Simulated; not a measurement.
# IrY, a composed functional: a self-consistent calculation at fixed positions

Program: an electronic-structure code (development build), plane waves with its own PAW datasets. The cell is a known structure type with other elements put in, at an estimated volume. It was generated, and needn't be a real material.

## Input

Lengths are in Å, energies in eV and positions fractional. Keys for the starting density, mixing and convergence are left out.

```yaml
crystal:
  lattice:
    - [4.08452491, 0.0, 0.0]
    - [0.0, 4.08452491, 0.0]
    - [0.0, 0.0, 4.08452491]
  atoms:
    - { symbol: Ir, position: [0.0, 0.0, 0.0] }
    - { symbol: "Y", position: [0.5, 0.5, 0.5] }
kpoints:
  mp_grid: { grid: [5, 5, 5], shift: [0.5, 0.5, 0.5] }
magnetization:
  spin_polarized: false
scf:
  occupations: { method: cold, width: 0.0909 }
  lower_state_search: "off"
hamiltonian:
  pseudopotentials: { kind: paw }
  xc: { exchange: { b88: 0.29, rpbe: 0.71 }, correlation: lyp }
basis:
  ecutwfc: 420
```

## Result

- Free energy: -15798.1108 eV per cell, -7899.0554 eV per atom (its zero depends on the PAW datasets)
- Energy extrapolated to zero smearing: -15798.1056 eV per cell
- Valence electrons: 28
- k-points at the start of the run: 10
- Spin: not polarised

Electrons near each atom are the smooth valence density's integral over a sphere (radii in Å: Ir 1.40, Y 1.40). The spheres may overlap, only waves up to 11 Å⁻¹ are summed, and the values aren't ionic charges.

| Atom | Electrons |
|---|---|
| Ir 1 | 15.53 |
| Y 2 | 8.57 |

Long-wave Fourier components of the smooth valence density, as its integral over the cell times exp(-iG·r), in electrons:

| h k l | d, Å | Re | Im |
|---|---|---|---|
| 0 0 1 | 4.085 | 5.83 | 0.00 |
| 0 1 0 | 4.085 | 5.83 | 0.00 |
| 1 0 0 | 4.085 | 5.83 | 0.00 |
| 0 1 1 | 2.888 | 14.5 | 0.00 |
| 0 1 -1 | 2.888 | 14.5 | 0.00 |
| 1 0 1 | 2.888 | 14.5 | 0.00 |
| 1 0 -1 | 2.888 | 14.5 | 0.00 |
| 1 1 0 | 2.888 | 14.5 | 0.00 |
| 1 -1 0 | 2.888 | 14.5 | 0.00 |
| 1 1 1 | 2.358 | 3.53 | 0.00 |
| 1 1 -1 | 2.358 | 3.53 | 0.00 |
| 1 -1 1 | 2.358 | 3.53 | 0.00 |
| 1 -1 -1 | 2.358 | 3.53 | 0.00 |
| 0 0 2 | 2.042 | 8.86 | 0.00 |

This state isn't known to be the ground state.
